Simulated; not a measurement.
# Ag5Ba2LaS6, PBEsol: a self-consistent calculation at fixed positions

Program: an electronic-structure code (development build), plane waves with its own PAW datasets. The cell is a slab in vacuum. It was generated, and needn't be a real material.

## Input

Lengths are in Å, energies in eV and positions fractional. Keys for the starting density, mixing and convergence are left out.

```yaml
crystal:
  lattice:
    - [11.284936, 0.0, 0.0]
    - [0.689565, -7.336837, 0.0]
    - [0.0, 0.0, 20.38583515]
  atoms:
    - { symbol: Ag, position: [0.740443, 0.935335, 0.53624865] }
    - { symbol: Ag, position: [0.251809, 0.87487, 0.53164521] }
    - { symbol: Ag, position: [0.006666, 0.891652, 0.52945969] }
    - { symbol: Ba, position: [0.286347, 0.375346, 0.58304382] }
    - { symbol: Ba, position: [0.719568, 0.451267, 0.49219845] }
    - { symbol: La, position: [0.50048, 0.982305, 0.43352066] }
    - { symbol: S, position: [0.901736, 0.210802, 0.5735784] }
    - { symbol: S, position: [0.098435, 0.618853, 0.50070249] }
    - { symbol: S, position: [0.557312, 0.151003, 0.55915283] }
    - { symbol: S, position: [0.441345, 0.661637, 0.51158065] }
    - { symbol: Ag, position: [0.95001, 0.738903, 0.41695618] }
    - { symbol: Ag, position: [0.012731, 0.235367, 0.47084971] }
    - { symbol: S, position: [0.755042, 0.818393, 0.42488382] }
    - { symbol: S, position: [0.269429, 0.118098, 0.45509968] }
kpoints:
  mp_grid: { grid: [2, 3, 1], shift: [0.0, 0.0, 0.0] }
magnetization:
  spin_polarized: false
scf:
  occupations: { method: methfessel_paxton, width: 0.0226 }
  lower_state_search: "off"
hamiltonian:
  pseudopotentials: { kind: paw }
  xc: pbesol
efield:
  axis: 3
  dipole_correction: true
basis:
  ecutwfc: 420
```

## Result

- Free energy: -60813.3308 eV per cell, -4343.8093 eV per atom (its zero depends on the PAW datasets)
- Energy extrapolated to zero smearing: -60813.3308 eV per cell
- Valence electrons: 162
- k-points at the start of the run: 4
- Spin: not polarised

Electrons near each atom are the smooth valence density's integral over a sphere (radii in Å: Ag 1.40, Ba 1.40, La 1.40, S 1.32). The spheres may overlap, only waves up to 11 Å⁻¹ are summed, and the values aren't ionic charges.

| Atom | Electrons |
|---|---|
| Ag 1 | 18.01 |
| Ag 2 | 18.06 |
| Ag 3 | 18.18 |
| Ba 4 | 7.30 |
| Ba 5 | 7.32 |
| La 6 | 8.15 |
| S 7 | 5.16 |
| S 8 | 5.34 |
| S 9 | 5.20 |
| S 10 | 5.19 |
| Ag 11 | 18.16 |
| Ag 12 | 17.92 |
| S 13 | 5.44 |
| S 14 | 5.29 |

Long-wave Fourier components of the smooth valence density, as its integral over the cell times exp(-iG·r), in electrons:

| h k l | d, Å | Re | Im |
|---|---|---|---|
| 0 0 1 | 20.386 | -152 | -0.40 |
| 1 0 0 | 11.235 | 37.3 | 3.59 |
| 0 0 2 | 10.193 | 124 | -0.63 |
| 1 0 1 | 9.840 | -29.6 | -8.93 |
| 1 0 -1 | 9.840 | -40.6 | 3.28 |
| 1 0 2 | 7.549 | 20.5 | 11.1 |
| 1 0 -2 | 7.549 | 38.1 | -9.50 |
| 0 1 0 | 7.337 | 42.3 | 23.5 |
| 0 1 1 | 6.903 | -33.1 | -19.2 |
| 0 1 -1 | 6.903 | -47.6 | -24.4 |
| 0 0 3 | 6.795 | -86.3 | 3.95 |
| 1 1 0 | 6.424 | 0.40 | 13.4 |
| 1 1 1 | 6.127 | -4.36 | 1.93 |
| 1 1 -1 | 6.127 | -0.80 | -22.6 |

This state isn't known to be the ground state.
